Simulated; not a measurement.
# Br8Ba4, LDA: a self-consistent calculation at fixed positions

Program: an electronic-structure code (development build), plane waves with its own PAW datasets. The cell is disordered. It was generated, and needn't be a real material.

## Input

Lengths are in Å, energies in eV and positions fractional. Keys for the starting density, mixing and convergence are left out.

```yaml
crystal:
  lattice:
    - [7.092807, 0.79023, 0.068843]
    - [-1.990134, 7.251485, 1.76816]
    - [-0.705788, -1.537833, 7.359354]
  atoms:
    - { symbol: Br, position: [0.168945, 0.622336, 0.463429] }
    - { symbol: Br, position: [0.017475, 0.275467, 0.492744] }
    - { symbol: Br, position: [0.965434, 0.42375, 0.802055] }
    - { symbol: Br, position: [0.372816, 0.202453, 0.428881] }
    - { symbol: Ba, position: [0.750379, 0.178094, 0.122864] }
    - { symbol: Ba, position: [0.397976, 0.658354, 0.866645] }
    - { symbol: Ba, position: [0.930829, 0.727965, 0.083636] }
    - { symbol: Ba, position: [0.251793, 0.124662, 0.854579] }
    - { symbol: Br, position: [0.544903, 0.504385, 0.26081] }
    - { symbol: Br, position: [0.43834, 0.877949, 0.328504] }
    - { symbol: Br, position: [0.69091, 0.110126, 0.679806] }
    - { symbol: Br, position: [0.633882, 0.454214, 0.609526] }
kpoints:
  mp_grid: { grid: [3, 3, 3], shift: [0.5, 0.0, 0.0] }
magnetization:
  spin_polarized: false
scf:
  occupations: { method: fermi_dirac }
  lower_state_search: "off"
hamiltonian:
  pseudopotentials: { kind: paw }
  xc: lda
basis:
  ecutwfc: 420
```

## Result

- Free energy: -44677.7532 eV per cell, -3723.1461 eV per atom (its zero depends on the PAW datasets)
- Energy extrapolated to zero smearing: -44677.6254 eV per cell
- Valence electrons: 96
- k-points at the start of the run: 14
- Spin: not polarised

Electrons near each atom are the smooth valence density's integral over a sphere (radii in Å: Br 1.40, Ba 1.40). The spheres may overlap, only waves up to 11 Å⁻¹ are summed, and the values aren't ionic charges.

| Atom | Electrons |
|---|---|
| Br 1 | 6.10 |
| Br 2 | 6.14 |
| Br 3 | 6.15 |
| Br 4 | 6.11 |
| Ba 5 | 7.33 |
| Ba 6 | 7.34 |
| Ba 7 | 7.32 |
| Ba 8 | 7.32 |
| Br 9 | 6.09 |
| Br 10 | 6.02 |
| Br 11 | 6.05 |
| Br 12 | 6.15 |

Long-wave Fourier components of the smooth valence density, as its integral over the cell times exp(-iG·r), in electrons:

| h k l | d, Å | Re | Im |
|---|---|---|---|
| 0 1 0 | 7.631 | -8.24 | -9.91 |
| 0 0 1 | 7.503 | -3.58 | 2.09 |
| 1 0 0 | 7.022 | -6.26 | -0.79 |
| 1 -1 0 | 5.587 | -10.3 | 0.52 |
| 0 1 1 | 5.463 | 11.0 | 6.21 |
| 1 0 -1 | 5.400 | 1.93 | 0.98 |
| 0 1 -1 | 5.244 | -2.86 | 10.7 |
| 1 0 1 | 4.891 | 7.35 | 8.90 |
| 1 1 0 | 4.830 | 3.83 | -3.53 |
| 1 -1 -1 | 4.734 | 6.73 | -0.31 |
| 1 -1 1 | 4.264 | -0.57 | -3.46 |
| 1 1 -1 | 4.141 | -3.36 | 3.17 |
| 1 1 1 | 3.985 | 6.43 | -0.51 |
| 0 2 0 | 3.816 | -5.83 | -14.4 |

This state isn't known to be the ground state.
